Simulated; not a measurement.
# HoMo6Se8, r2SCAN: a self-consistent calculation at fixed positions

Program: an electronic-structure code (development build), plane waves with its own PAW datasets. The cell is a known structure type with other elements put in, at an estimated volume. It was generated, and needn't be a real material.

## Input

Lengths are in Å, energies in eV and positions fractional. Keys for the starting density, mixing and convergence are left out.

```yaml
crystal:
  lattice:
    - [4.792881, 2.767168, 3.979634]
    - [-4.792881, 2.767168, 3.979634]
    - [0.0, -5.534347, 3.979634]
  atoms:
    - { symbol: Ho, position: [0.0, 0.0, 0.0] }
    - { symbol: Mo, position: [0.42039, 0.22306, 0.56021] }
    - { symbol: Mo, position: [0.56021, 0.42039, 0.22306] }
    - { symbol: Mo, position: [0.22306, 0.56021, 0.42039] }
    - { symbol: Mo, position: [0.57961, 0.77694, 0.43979] }
    - { symbol: Mo, position: [0.43979, 0.57961, 0.77694] }
    - { symbol: Mo, position: [0.77694, 0.43979, 0.57961] }
    - { symbol: Se, position: [0.1274, 0.3688, 0.7536] }
    - { symbol: Se, position: [0.7536, 0.1274, 0.3688] }
    - { symbol: Se, position: [0.3688, 0.7536, 0.1274] }
    - { symbol: Se, position: [0.8726, 0.6312, 0.2464] }
    - { symbol: Se, position: [0.2464, 0.8726, 0.6312] }
    - { symbol: Se, position: [0.6312, 0.2464, 0.8726] }
    - { symbol: Se, position: [0.2377, 0.2377, 0.2377] }
    - { symbol: Se, position: [0.7623, 0.7623, 0.7623] }
kpoints:
  mp_grid: { grid: [3, 3, 3], shift: [0.0, 0.0, 0.0] }
magnetization:
  spin_polarized: false
scf:
  occupations: { method: fermi_dirac }
hamiltonian:
  pseudopotentials: { kind: paw }
  xc: r2scan
basis:
  ecutwfc: 500
```

## Result

- Free energy: -84970.5553 eV per cell, -5664.7037 eV per atom (its zero depends on the PAW datasets)
- Energy extrapolated to zero smearing: -84970.2560 eV per cell
- Valence electrons: 233
- k-points at the start of the run: 14 (the crystal's symmetry wasn't imposed)
- Spin: not polarised

Electrons near each atom are the smooth valence density's integral over a sphere (radii in Å: Ho 1.40, Mo 1.40, Se 1.40). The spheres may overlap, only waves up to 11 Å⁻¹ are summed, and the values aren't ionic charges.

| Atom | Electrons |
|---|---|
| Ho 1 | 18.82 |
| Mo 2 | 12.71 |
| Mo 3 | 12.71 |
| Mo 4 | 12.71 |
| Mo 5 | 12.71 |
| Mo 6 | 12.71 |
| Mo 7 | 12.71 |
| Se 8 | 15.21 |
| Se 9 | 15.20 |
| Se 10 | 15.21 |
| Se 11 | 15.21 |
| Se 12 | 15.20 |
| Se 13 | 15.21 |
| Se 14 | 15.28 |
| Se 15 | 15.28 |

Long-wave Fourier components of the smooth valence density, as its integral over the cell times exp(-iG·r), in electrons:

| h k l | d, Å | Re | Im |
|---|---|---|---|
| 0 0 1 | 6.816 | -18.1 | 0.00 |
| 0 1 0 | 6.816 | -18.1 | 0.00 |
| 1 0 0 | 6.816 | -18.1 | 0.00 |
| 0 1 1 | 4.846 | 15.2 | 0.00 |
| 1 0 1 | 4.846 | 15.2 | 0.00 |
| 1 1 0 | 4.846 | 15.2 | 0.00 |
| 0 1 -1 | 4.793 | 16.1 | 0.00 |
| 1 0 -1 | 4.793 | 16.1 | 0.00 |
| 1 -1 0 | 4.793 | 16.1 | 0.00 |
| 1 1 1 | 3.980 | 26.4 | 0.00 |
| 1 -1 1 | 3.921 | 21.3 | 0.00 |
| 1 -1 -1 | 3.921 | 21.3 | 0.00 |
| 1 1 -1 | 3.921 | 21.3 | 0.00 |
| 0 0 2 | 3.408 | -29.0 | 0.00 |

This state isn't known to be the ground state.
